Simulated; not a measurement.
# Pt2O2Co, HSE06: a self-consistent calculation at fixed positions

Program: an electronic-structure code (development build), plane waves with its own PAW datasets. The cell is a known structure type with other elements put in, at an estimated volume. It was generated, and needn't be a real material.

## Input

Lengths are in Å, energies in eV and positions fractional. Keys for the starting density, mixing and convergence are left out.

```yaml
crystal:
  lattice:
    - [2.77198633, 0.0, 0.0]
    - [-1.38599316, 2.40061295, 0.0]
    - [-1.38599316, 0.80020465, 7.63693846]
  atoms:
    - { symbol: Pt, position: [0.2137, 0.7863, 0.6411] }
    - { symbol: Pt, position: [0.7863, 0.2137, 0.3589] }
    - { symbol: O, position: [0.3762, 0.6238, 0.1286] }
    - { symbol: O, position: [0.6238, 0.3762, 0.8714] }
    - { symbol: Co, position: [0.0, 0.0, 0.0], spin: 3.0 }
kpoints:
  mp_grid: { grid: [7, 7, 3], shift: [0, 0, 0] }
magnetization:
  spin_polarized: true
scf:
  occupations: { method: fermi_dirac }
hamiltonian:
  pseudopotentials: { kind: paw }
  xc: hse06
basis:
  ecutwfc: 420
```

## Result

- Free energy: -31304.4691 eV per cell, -6260.8938 eV per atom (its zero depends on the PAW datasets)
- Energy extrapolated to zero smearing: -31304.4439 eV per cell
- Valence electrons: 65
- k-points at the start of the run: 44
- Spin: collinear
- Total spin moment of the cell: about -1.8 μB

Electrons near each atom are the smooth valence density's integral over a sphere (radii in Å: Pt 1.40, O 0.95, Co 1.39). The spheres may overlap, only waves up to 11 Å⁻¹ are summed, and the values aren't ionic charges. The spin moments are the program's own, from other spheres that don't overlap.

| Atom | Electrons | Spin moment, μB |
|---|---|---|
| Pt 1 | 17.09 | -0.75 |
| Pt 2 | 17.09 | -0.75 |
| O 3 | 5.81 | -0.08 |
| O 4 | 5.81 | -0.08 |
| Co 5 | 18.40 | -0.03 |

Long-wave Fourier components of the smooth valence density, as its integral over the cell times exp(-iG·r), in electrons:

| h k l | d, Å | Re | Im |
|---|---|---|---|
| 0 0 1 | 7.637 | 3.03 | 0.00 |
| 0 0 2 | 3.818 | 8.34 | 0.00 |
| 0 0 3 | 2.546 | 21.6 | 0.00 |
| 0 1 0 | 2.388 | 9.52 | 0.00 |
| 1 0 0 | 2.388 | 9.52 | 0.00 |
| 1 -1 -1 | 2.388 | 9.52 | 0.00 |
| 0 1 1 | 2.350 | -3.80 | 0.00 |
| 1 -1 0 | 2.350 | -3.80 | 0.00 |
| 1 0 -1 | 2.350 | -3.80 | 0.00 |
| 0 1 -1 | 2.214 | 12.7 | 0.00 |
| 1 0 1 | 2.214 | 12.7 | 0.00 |
| 1 -1 -2 | 2.214 | 12.7 | 0.00 |
| 1 0 -2 | 2.127 | 27.7 | 0.00 |
| 1 -1 1 | 2.127 | 27.7 | 0.00 |

This state isn't known to be the ground state. A hybrid can settle in a wrong state on a partly filled d or f shell, so these values are doubtful.
